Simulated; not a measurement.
# Tb4Ga4, PBE: a self-consistent calculation at fixed positions

Program: an electronic-structure code (development build), plane waves with its own PAW datasets. The cell matches entry 1523362 of the Crystallography Open Database, at 1.012 times its volume per atom.

## Input

Lengths are in Å, energies in eV and positions fractional. Keys for the starting density, mixing and convergence are left out.

```yaml
crystal:
  lattice:
    - [2.17362333, 5.4717077, 0.0]
    - [4.34724667, -10.94341539, 0.0]
    - [0.0, 0.0, -4.10629073]
  atoms:
    - { symbol: Tb, position: [0.141, 0.4295, 0.75] }
    - { symbol: Tb, position: [0.141, 0.9295, 0.75] }
    - { symbol: Tb, position: [0.859, 0.0705, 0.25] }
    - { symbol: Tb, position: [0.859, 0.5705, 0.25] }
    - { symbol: Ga, position: [0.426, 0.287, 0.75] }
    - { symbol: Ga, position: [0.426, 0.787, 0.75] }
    - { symbol: Ga, position: [0.574, 0.213, 0.25] }
    - { symbol: Ga, position: [0.574, 0.713, 0.25] }
kpoints:
  mp_grid: { grid: [5, 3, 5], shift: [0.5, 0.0, 0.0] }
magnetization:
  spin_polarized: true
scf:
  occupations: { method: fermi_dirac }
hamiltonian:
  pseudopotentials: { kind: paw }
  xc: pbe
basis:
  ecutwfc: 420
```

## Result

- Free energy: -54911.9856 eV per cell, -6863.9982 eV per atom (its zero depends on the PAW datasets)
- Energy extrapolated to zero smearing: -54911.5400 eV per cell
- Valence electrons: 128
- k-points at the start of the run: 24
- Spin: collinear
- Total spin moment of the cell: about 25.0 μB

Electrons near each atom are the smooth valence density's integral over a sphere (radii in Å: Tb 1.40, Ga 1.40). The spheres may overlap, only waves up to 11 Å⁻¹ are summed, and the values aren't ionic charges. The spin moments are the program's own, from other spheres that don't overlap.

| Atom | Electrons | Spin moment, μB |
|---|---|---|
| Tb 1 | 16.73 | 5.96 |
| Tb 2 | 16.73 | 5.96 |
| Tb 3 | 16.73 | 5.96 |
| Tb 4 | 16.73 | 5.96 |
| Ga 5 | 12.21 | 0.00 |
| Ga 6 | 12.21 | 0.00 |
| Ga 7 | 12.21 | 0.00 |
| Ga 8 | 12.21 | 0.00 |

Long-wave Fourier components of the smooth valence density, as its integral over the cell times exp(-iG·r), in electrons:

| h k l | d, Å | Re | Im |
|---|---|---|---|
| 1 -2 0 | 5.472 | 14.9 | 0.00 |
| 1 0 0 | 4.040 | -2.15 | 0.00 |
| 0 2 0 | 4.040 | -2.15 | 0.00 |
| 1 -2 1 | 3.284 | 17.3 | 0.00 |
| 1 -2 -1 | 3.284 | -17.3 | 0.00 |
| 1 0 1 | 2.880 | 50.5 | 0.00 |
| 1 0 -1 | 2.880 | -50.5 | 0.00 |
| 0 2 1 | 2.880 | -50.5 | 0.00 |
| 0 2 -1 | 2.880 | 50.5 | 0.00 |
| 2 -2 0 | 2.794 | -44.5 | 0.00 |
| 1 -4 0 | 2.794 | -44.5 | 0.00 |
| 2 -4 0 | 2.736 | -49.4 | 0.00 |
| 2 -2 1 | 2.310 | 47.0 | 0.00 |
| 2 -2 -1 | 2.310 | -47.0 | 0.00 |

This state isn't known to be the ground state. An open f shell has many self-consistent states, and a run often ends in a higher one.
